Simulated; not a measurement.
# Au8Sb16, PBE: a self-consistent calculation at fixed positions

Program: an electronic-structure code (development build), plane waves with its own PAW datasets. The cell is a crystal's, with a point defect. It was generated, and needn't be a real material.

## Input

Lengths are in Å, energies in eV and positions fractional. Keys for the starting density, mixing and convergence are left out.

```yaml
crystal:
  lattice:
    - [13.594575, -0.232804, 0.070433]
    - [-0.116402, 6.721483, 0.051357]
    - [0.035217, 0.051357, 6.585007]
  atoms:
    - { symbol: Au, position: [0.001852, 0.002872, 0.995467] }
    - { symbol: Au, position: [0.499227, 0.009933, 0.003726] }
    - { symbol: Au, position: [0.254655, 0.001916, 0.493508] }
    - { symbol: Au, position: [0.753563, 0.992942, 0.503458] }
    - { symbol: Au, position: [0.254586, 0.494225, 0.004734] }
    - { symbol: Au, position: [0.74918, 0.509189, 0.000403] }
    - { symbol: Au, position: [0.000462, 0.503005, 0.489194] }
    - { symbol: Sb, position: [0.499979, 0.501943, 0.507658] }
    - { symbol: Sb, position: [0.188134, 0.367565, 0.379176] }
    - { symbol: Sb, position: [0.687479, 0.370069, 0.36675] }
    - { symbol: Sb, position: [0.065503, 0.622001, 0.882989] }
    - { symbol: Sb, position: [0.556346, 0.632285, 0.867555] }
    - { symbol: Sb, position: [0.436092, 0.115028, 0.623431] }
    - { symbol: Sb, position: [0.936509, 0.113253, 0.625188] }
    - { symbol: Sb, position: [0.311772, 0.874694, 0.115024] }
    - { symbol: Sb, position: [0.81478, 0.870956, 0.116402] }
    - { symbol: Au, position: [0.312444, 0.622948, 0.619199] }
    - { symbol: Sb, position: [0.810249, 0.621883, 0.623649] }
    - { symbol: Sb, position: [0.434996, 0.376413, 0.126073] }
    - { symbol: Sb, position: [0.938255, 0.375354, 0.113811] }
    - { symbol: Sb, position: [0.066961, 0.87039, 0.377047] }
    - { symbol: Sb, position: [0.559813, 0.865719, 0.367959] }
    - { symbol: Sb, position: [0.19188, 0.125031, 0.871671] }
    - { symbol: Sb, position: [0.685175, 0.119705, 0.87303] }
kpoints:
  mp_grid: { grid: [2, 3, 3], shift: [0.0, 0.0, 0.0] }
magnetization:
  spin_polarized: false
scf:
  occupations: { method: cold, width: 0.2262 }
  lower_state_search: "off"
hamiltonian:
  pseudopotentials: { kind: paw }
  xc: pbe
basis:
  ecutwfc: 420
```

## Result

- Free energy: -208945.4130 eV per cell, -8706.0589 eV per atom (its zero depends on the PAW datasets)
- Energy extrapolated to zero smearing: -208945.4174 eV per cell
- Valence electrons: 392
- k-points at the start of the run: 10
- Spin: not polarised

Electrons near each atom are the smooth valence density's integral over a sphere (radii in Å: Au 1.40, Sb 1.40). The spheres may overlap, only waves up to 11 Å⁻¹ are summed, and the values aren't ionic charges.

| Atom | Electrons |
|---|---|
| Au 1 | 17.95 |
| Au 2 | 17.99 |
| Au 3 | 17.96 |
| Au 4 | 17.94 |
| Au 5 | 17.95 |
| Au 6 | 17.97 |
| Au 7 | 17.92 |
| Sb 8 | 13.35 |
| Sb 9 | 13.02 |
| Sb 10 | 13.10 |
| Sb 11 | 13.05 |
| Sb 12 | 13.13 |
| Sb 13 | 13.11 |
| Sb 14 | 13.08 |
| Sb 15 | 13.08 |
| Sb 16 | 13.08 |
| Au 17 | 17.80 |
| Sb 18 | 13.08 |
| Sb 19 | 13.13 |
| Sb 20 | 13.09 |
| Sb 21 | 13.07 |
| Sb 22 | 13.13 |
| Sb 23 | 13.07 |
| Sb 24 | 13.06 |

Long-wave Fourier components of the smooth valence density, as its integral over the cell times exp(-iG·r), in electrons:

| h k l | d, Å | Re | Im |
|---|---|---|---|
| 1 0 0 | 13.588 | 0.73 | -6.03 |
| 2 0 0 | 6.794 | -7.44 | 5.98 |
| 0 1 0 | 6.718 | 2.11 | 4.80 |
| 0 0 1 | 6.584 | 2.42 | 2.35 |
| 1 -1 0 | 6.106 | -2.43 | 3.43 |
| 1 0 1 | 5.951 | -1.35 | 1.22 |
| 1 1 0 | 5.941 | -3.00 | 1.49 |
| 1 0 -1 | 5.900 | -3.49 | 4.74 |
| 2 -1 0 | 4.862 | 7.35 | 0.15 |
| 2 0 1 | 4.754 | 3.44 | -3.54 |
| 0 1 1 | 4.740 | -4.26 | -2.69 |
| 2 0 -1 | 4.702 | 9.32 | 0.15 |
| 2 1 0 | 4.697 | 3.55 | -2.15 |
| 0 1 -1 | 4.666 | 0.54 | -4.43 |

This state isn't known to be the ground state.
